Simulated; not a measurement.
# N5Sr, PBE: a self-consistent calculation at fixed positions

Program: an electronic-structure code (development build), plane waves with its own PAW datasets. The cell is a known structure type with other elements put in, at an estimated volume. It was generated, and needn't be a real material.

## Input

Lengths are in Å, energies in eV and positions fractional. Keys for the starting density, mixing and convergence are left out.

```yaml
crystal:
  lattice:
    - [4.737107, 0.0, 0.0]
    - [-2.368554, 4.102456, 0.0]
    - [0.0, 0.0, 3.830413]
  atoms:
    - { symbol: "N", position: [0.5, 0.0, 0.5] }
    - { symbol: "N", position: [0.5, 0.5, 0.5] }
    - { symbol: "N", position: [0.0, 0.5, 0.5] }
    - { symbol: "N", position: [0.3333, 0.6667, 0.0] }
    - { symbol: "N", position: [0.6666, 0.3333, 0.0] }
    - { symbol: Sr, position: [0.0, 0.0, 0.0] }
kpoints:
  mp_grid: { grid: [5, 5, 5], shift: [0.0, 0.0, 0.5] }
magnetization:
  spin_polarized: false
scf:
  occupations: { method: fermi_dirac }
  lower_state_search: "off"
hamiltonian:
  pseudopotentials: { kind: paw }
  xc: pbe
basis:
  ecutwfc: 420
```

## Result

- Free energy: -5447.7102 eV per cell, -907.9517 eV per atom (its zero depends on the PAW datasets)
- Energy extrapolated to zero smearing: -5447.6058 eV per cell
- Valence electrons: 35
- k-points at the start of the run: 27
- Spin: not polarised

Electrons near each atom are the smooth valence density's integral over a sphere (radii in Å: N 1.02, Sr 1.40). The spheres may overlap, only waves up to 11 Å⁻¹ are summed, and the values aren't ionic charges.

| Atom | Electrons |
|---|---|
| N 1 | 4.18 |
| N 2 | 4.18 |
| N 3 | 4.18 |
| N 4 | 4.23 |
| N 5 | 4.23 |
| Sr 6 | 8.03 |

Long-wave Fourier components of the smooth valence density, as its integral over the cell times exp(-iG·r), in electrons:

| h k l | d, Å | Re | Im |
|---|---|---|---|
| 0 1 0 | 4.103 | -1.65 | 0.00 |
| 1 0 0 | 4.103 | -1.65 | 0.00 |
| 1 -1 0 | 4.103 | -1.65 | 0.00 |
| 0 0 1 | 3.830 | 2.27 | 0.00 |
| 0 1 1 | 2.800 | 4.20 | 0.00 |
| 0 1 -1 | 2.800 | 4.20 | 0.00 |
| 1 0 1 | 2.800 | 4.20 | 0.00 |
| 1 0 -1 | 2.800 | 4.20 | 0.00 |
| 1 -1 1 | 2.800 | 4.20 | 0.00 |
| 1 -1 -1 | 2.800 | 4.20 | 0.00 |
| 1 1 0 | 2.369 | 5.56 | 0.00 |
| 1 -2 0 | 2.369 | 5.56 | 0.00 |
| 2 -1 0 | 2.369 | 5.56 | 0.00 |
| 0 2 0 | 2.051 | 6.39 | 0.00 |

This state isn't known to be the ground state.
